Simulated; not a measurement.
# ErSn2Ag2, r2SCAN: a self-consistent calculation at fixed positions

Program: an electronic-structure code (development build), plane waves with its own PAW datasets. The cell is a known structure type with other elements put in, then strained and with its atoms displaced. It was generated, and needn't be a real material.

## Input

Lengths are in Å, energies in eV and positions fractional. Keys for the starting density, mixing and convergence are left out.

```yaml
crystal:
  lattice:
    - [-0.031735, 4.612922, 0.05606]
    - [4.429901, -0.031735, -0.047723]
    - [2.259018, 2.220188, -6.03422]
  atoms:
    - { symbol: Er, position: [0.946246, 0.955164, 0.014556] }
    - { symbol: Sn, position: [0.346304, 0.383068, 0.220056] }
    - { symbol: Sn, position: [0.640591, 0.56051, 0.780577] }
    - { symbol: Ag, position: [0.806597, 0.207124, 0.515064] }
    - { symbol: Ag, position: [0.282954, 0.732633, 0.484277] }
kpoints:
  mp_grid: { grid: [4, 4, 3], shift: [0.0, 0.5, 0.0] }
magnetization:
  spin_polarized: false
scf:
  occupations: { method: fermi_dirac }
  lower_state_search: standard
hamiltonian:
  pseudopotentials: { kind: paw }
  xc: r2scan
basis:
  ecutwfc: 500
```

## Result

- Free energy: -39383.0301 eV per cell, -7876.6060 eV per atom (its zero depends on the PAW datasets)
- Energy extrapolated to zero smearing: -39382.8261 eV per cell
- Valence electrons: 88
- k-points at the start of the run: 24
- Spin: not polarised

Electrons near each atom are the smooth valence density's integral over a sphere (radii in Å: Er 1.40, Sn 1.40, Ag 1.40). The spheres may overlap, only waves up to 11 Å⁻¹ are summed, and the values aren't ionic charges.

| Atom | Electrons |
|---|---|
| Er 1 | 19.85 |
| Sn 2 | 12.43 |
| Sn 3 | 12.39 |
| Ag 4 | 18.14 |
| Ag 5 | 18.08 |

Long-wave Fourier components of the smooth valence density, as its integral over the cell times exp(-iG·r), in electrons:

| h k l | d, Å | Re | Im |
|---|---|---|---|
| 0 0 1 | 6.036 | -10.1 | -1.85 |
| 1 0 0 | 4.342 | 5.98 | 4.67 |
| 1 0 1 | 4.274 | -6.94 | 4.99 |
| 0 1 1 | 4.186 | 3.56 | 0.91 |
| 0 1 0 | 4.131 | 1.69 | 2.16 |
| 1 -1 0 | 3.216 | 7.69 | 10.6 |
| 1 1 1 | 3.173 | 3.43 | 13.6 |
| 1 0 -1 | 3.068 | 25.1 | 6.49 |
| 0 0 2 | 3.018 | 24.0 | -2.49 |
| 0 1 2 | 3.009 | 21.2 | 2.55 |
| 1 0 2 | 2.997 | 25.0 | 0.57 |
| 0 1 -1 | 2.949 | 14.7 | 5.45 |
| 1 -1 -1 | 2.876 | 33.0 | -8.69 |
| 1 1 0 | 2.810 | 36.6 | 6.14 |

This state isn't known to be the ground state.
